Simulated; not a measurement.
# Au8Te15Sb, a composed functional: a self-consistent calculation at fixed positions

Program: an electronic-structure code (development build), plane waves with its own PAW datasets. The cell is a crystal's, with a point defect. It was generated, and needn't be a real material.

## Input

Lengths are in Å, energies in eV and positions fractional. Keys for the starting density, mixing and convergence are left out.

```yaml
crystal:
  lattice:
    - [7.237252, 4.392683, 0.225189]
    - [7.303527, -4.500795, 0.06773]
    - [-0.213699, -0.181059, -10.848809]
  atoms:
    - { symbol: Au, position: [0.014417, 0.996825, 0.998692] }
    - { symbol: Au, position: [0.014537, 0.993818, 0.503066] }
    - { symbol: Au, position: [0.998484, 0.504606, 0.993636] }
    - { symbol: Au, position: [0.988761, 0.504109, 0.492237] }
    - { symbol: Au, position: [0.510837, 0.998744, 0.014965] }
    - { symbol: Au, position: [0.492723, 0.987268, 0.505228] }
    - { symbol: Au, position: [0.50793, 0.500076, 0.993698] }
    - { symbol: Au, position: [0.517879, 0.476263, 0.510986] }
    - { symbol: Te, position: [0.347087, 0.33695, 0.358976] }
    - { symbol: Te, position: [0.343333, 0.337439, 0.871293] }
    - { symbol: Te, position: [0.332923, 0.867587, 0.360068] }
    - { symbol: Te, position: [0.351446, 0.85361, 0.833304] }
    - { symbol: Te, position: [0.857897, 0.338379, 0.366278] }
    - { symbol: Te, position: [0.836052, 0.349557, 0.850386] }
    - { symbol: Te, position: [0.853975, 0.844689, 0.348104] }
    - { symbol: Te, position: [0.847797, 0.849481, 0.852634] }
    - { symbol: Te, position: [0.163386, 0.147377, 0.145383] }
    - { symbol: Te, position: [0.167335, 0.149859, 0.64928] }
    - { symbol: Te, position: [0.159982, 0.685898, 0.14867] }
    - { symbol: Te, position: [0.172075, 0.664687, 0.651535] }
    - { symbol: Sb, position: [0.64777, 0.169592, 0.144453] }
    - { symbol: Te, position: [0.669759, 0.180363, 0.633226] }
    - { symbol: Te, position: [0.655339, 0.654744, 0.15202] }
    - { symbol: Te, position: [0.658649, 0.659118, 0.649019] }
kpoints:
  mp_grid: { grid: [3, 3, 2], shift: [0.0, 0.0, 0.5] }
magnetization:
  spin_polarized: false
scf:
  occupations: { method: fermi_dirac }
  lower_state_search: "off"
hamiltonian:
  pseudopotentials: { kind: paw }
  xc: { exchange: { b88: 0.87, rpbe: 0.13 }, correlation: lda }
basis:
  ecutwfc: 420
```

## Result

- Free energy: -218685.6284 eV per cell, -9111.9012 eV per atom (its zero depends on the PAW datasets)
- Energy extrapolated to zero smearing: -218685.4049 eV per cell
- Valence electrons: 407
- k-points at the start of the run: 9
- Spin: not polarised

Electrons near each atom are the smooth valence density's integral over a sphere (radii in Å: Au 1.40, Te 1.40, Sb 1.40). The spheres may overlap, only waves up to 11 Å⁻¹ are summed, and the values aren't ionic charges.

| Atom | Electrons |
|---|---|
| Au 1 | 17.85 |
| Au 2 | 17.85 |
| Au 3 | 17.75 |
| Au 4 | 17.85 |
| Au 5 | 17.83 |
| Au 6 | 17.86 |
| Au 7 | 17.83 |
| Au 8 | 17.88 |
| Te 9 | 14.01 |
| Te 10 | 14.02 |
| Te 11 | 14.08 |
| Te 12 | 14.02 |
| Te 13 | 14.09 |
| Te 14 | 14.01 |
| Te 15 | 14.01 |
| Te 16 | 14.00 |
| Te 17 | 14.03 |
| Te 18 | 14.03 |
| Te 19 | 13.97 |
| Te 20 | 13.98 |
| Sb 21 | 12.96 |
| Te 22 | 14.05 |
| Te 23 | 14.01 |
| Te 24 | 14.01 |

Long-wave Fourier components of the smooth valence density, as the integral over the cell of the density times exp(-iG·r), in electrons:

| h k l | d, Å | Re | Im |
|---|---|---|---|
| 0 0 1 | 10.837 | -3.19 | 2.87 |
| 0 1 0 | 7.637 | 4.86 | -0.18 |
| 1 0 0 | 7.529 | -0.25 | -1.92 |
| 1 1 0 | 7.265 | 4.86 | -9.58 |
| 1 0 -1 | 6.335 | 0.59 | 1.69 |
| 0 1 1 | 6.269 | -1.24 | -2.03 |
| 0 1 -1 | 6.217 | -0.66 | 6.73 |
| 1 1 -1 | 6.150 | -5.50 | 0.51 |
| 1 0 1 | 6.043 | -2.54 | -2.81 |
| 1 1 1 | 5.926 | 0.71 | 10.6 |
| 0 0 2 | 5.419 | 74.7 | -1.73 |
| 1 0 -2 | 4.507 | -0.45 | -7.24 |
| 1 -1 0 | 4.444 | 0.67 | -19.0 |
| 0 1 2 | 4.438 | 1.13 | -14.3 |

This state isn't known to be the ground state.
